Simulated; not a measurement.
# AuHgCl6Cs2, r2SCAN: a self-consistent calculation at fixed positions

Program: an electronic-structure code (development build), plane waves with its own PAW datasets. The cell is a known structure type with other elements put in, at an estimated volume, with no exact symmetry. It was generated, and needn't be a real material.

## Input

Lengths are in Å, energies in eV and positions fractional. Keys for the starting density, mixing and convergence are left out.

```yaml
crystal:
  lattice:
    - [-0.01218999, 7.45890214, -0.02247148]
    - [7.54064336, -0.01218999, 0.06301266]
    - [3.71812822, 3.73979564, -5.44768395]
  atoms:
    - { symbol: Au, position: [0.97235, 0.009207, 0.005326] }
    - { symbol: Hg, position: [0.499592, 0.505394, 0.017085] }
    - { symbol: Cl, position: [0.243833, 0.242095, 0.480603] }
    - { symbol: Cl, position: [0.67234, 0.683684, 0.61375] }
    - { symbol: Cs, position: [0.735168, 0.229122, 0.539731] }
    - { symbol: Cs, position: [0.280453, 0.753662, 0.473147] }
    - { symbol: Cl, position: [0.188151, 0.208231, 0.991694] }
    - { symbol: Cl, position: [0.259811, 0.788049, 0.989721] }
    - { symbol: Cl, position: [0.778101, 0.792414, 0.978609] }
    - { symbol: Cl, position: [0.759246, 0.205596, 0.014372] }
kpoints:
  mp_grid: { grid: [3, 3, 4], shift: [0.0, 0.5, 0.0] }
magnetization:
  spin_polarized: false
scf:
  occupations: { method: gaussian, width: 0.0179 }
  lower_state_search: "off"
hamiltonian:
  pseudopotentials: { kind: paw }
  xc: r2scan
basis:
  ecutwfc: 500
```

## Result

- Free energy: -44875.9342 eV per cell, -4487.5934 eV per atom (its zero depends on the PAW datasets)
- Energy extrapolated to zero smearing: -44875.9332 eV per cell
- Valence electrons: 99
- k-points at the start of the run: 19
- Spin: not polarised

Electrons near each atom are the smooth valence density's integral over a sphere (radii in Å: Au 1.40, Hg 1.40, Cl 1.28, Cs 1.40). The spheres may overlap, only waves up to 11 Å⁻¹ are summed, and the values aren't ionic charges.

| Atom | Electrons |
|---|---|
| Au 1 | 18.20 |
| Hg 2 | 18.58 |
| Cl 3 | 6.18 |
| Cl 4 | 6.32 |
| Cs 5 | 6.68 |
| Cs 6 | 6.67 |
| Cl 7 | 6.43 |
| Cl 8 | 6.19 |
| Cl 9 | 6.29 |
| Cl 10 | 6.39 |

Long-wave Fourier components of the smooth valence density, as its integral over the cell times exp(-iG·r), in electrons:

| h k l | d, Å | Re | Im |
|---|---|---|---|
| 0 1 0 | 6.256 | 4.25 | -0.76 |
| 1 0 1 | 6.179 | -0.43 | 4.77 |
| 0 1 1 | 6.159 | 2.99 | 1.47 |
| 1 0 0 | 6.145 | -2.29 | 2.48 |
| 0 0 1 | 5.467 | 33.8 | 2.12 |
| 1 -1 0 | 5.311 | 31.9 | 7.95 |
| 1 1 1 | 5.294 | 33.0 | -0.87 |
| 1 -1 1 | 3.841 | 28.8 | 5.34 |
| 1 1 0 | 3.818 | 30.5 | -4.02 |
| 1 1 2 | 3.789 | 29.3 | -5.70 |
| 1 -1 -1 | 3.779 | 28.3 | 3.29 |
| 0 2 1 | 3.770 | 29.1 | -3.38 |
| 2 0 1 | 3.729 | 28.1 | 2.42 |
| 0 1 -1 | 3.303 | 6.09 | 0.77 |

This state isn't known to be the ground state.
